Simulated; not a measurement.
# Pt2Cd2As2S4, a composed functional: a self-consistent calculation at fixed positions

Program: an electronic-structure code (development build), plane waves with its own PAW datasets. The cell is a known structure type with other elements put in, at an estimated volume. It was generated, and needn't be a real material.

## Input

Lengths are in Å, energies in eV and positions fractional. Keys for the starting density, mixing and convergence are left out.

```yaml
crystal:
  lattice:
    - [-6.141763, 0.0, 0.0]
    - [0.0, 0.0, 3.941979]
    - [0.0, 8.331051, 1.970989]
  atoms:
    - { symbol: Pt, position: [0.75, 0.873, 0.36] }
    - { symbol: Pt, position: [0.25, 0.233, 0.64] }
    - { symbol: Cd, position: [0.751, 0.598, 0.908] }
    - { symbol: Cd, position: [0.251, 0.506, 0.092] }
    - { symbol: As, position: [0.133, 0.822, 0.46] }
    - { symbol: As, position: [0.633, 0.282, 0.54] }
    - { symbol: S, position: [0.35, 0.634, 0.832] }
    - { symbol: S, position: [0.85, 0.466, 0.168] }
    - { symbol: S, position: [0.35, 0.934, 0.232] }
    - { symbol: S, position: [0.85, 0.166, 0.768] }
kpoints:
  mp_grid: { grid: [3, 5, 2], shift: [0.0, 0.0, 0.0] }
magnetization:
  spin_polarized: false
scf:
  occupations: { method: fermi_dirac }
  lower_state_search: "off"
hamiltonian:
  pseudopotentials: { kind: paw }
  xc: { exchange: { pbe: 0.41, slater: 0.59 }, correlation: pbe }
basis:
  ecutwfc: 420
```

## Result

- Free energy: -53960.1179 eV per cell, -5396.0118 eV per atom (its zero depends on the PAW datasets)
- Energy extrapolated to zero smearing: -53960.0507 eV per cell
- Valence electrons: 130
- k-points at the start of the run: 16
- Spin: not polarised

Electrons near each atom are the smooth valence density's integral over a sphere (radii in Å: Pt 1.40, Cd 1.40, As 1.40, S 1.32). The spheres may overlap, only waves up to 11 Å⁻¹ are summed, and the values aren't ionic charges.

| Atom | Electrons |
|---|---|
| Pt 1 | 16.92 |
| Pt 2 | 16.92 |
| Cd 3 | 19.13 |
| Cd 4 | 19.13 |
| As 5 | 14.06 |
| As 6 | 14.06 |
| S 7 | 5.39 |
| S 8 | 5.39 |
| S 9 | 5.44 |
| S 10 | 5.44 |

Long-wave Fourier components of the smooth valence density, as its integral over the cell times exp(-iG·r), in electrons:

| h k l | d, Å | Re | Im |
|---|---|---|---|
| 0 0 1 | 8.331 | -10.6 | 0.00 |
| 1 0 1 | 4.944 | -1.24 | -3.53 |
| 1 0 -1 | 4.944 | 1.24 | 3.53 |
| 0 0 2 | 4.165 | 17.0 | 0.00 |
| 0 1 0 | 3.836 | -15.7 | 5.22 |
| 0 1 1 | 3.836 | -15.7 | 5.22 |
| 1 0 2 | 3.447 | -39.6 | 4.77 |
| 1 0 -2 | 3.447 | 39.6 | -4.77 |
| 1 1 0 | 3.254 | -4.38 | 12.2 |
| 1 1 1 | 3.254 | 4.38 | -12.2 |
| 1 -1 0 | 3.254 | 10.9 | -6.63 |
| 1 -1 -1 | 3.254 | -10.9 | 6.63 |
| 0 1 2 | 3.215 | -48.5 | 16.5 |
| 0 1 -1 | 3.215 | -48.5 | 16.5 |

This state isn't known to be the ground state.
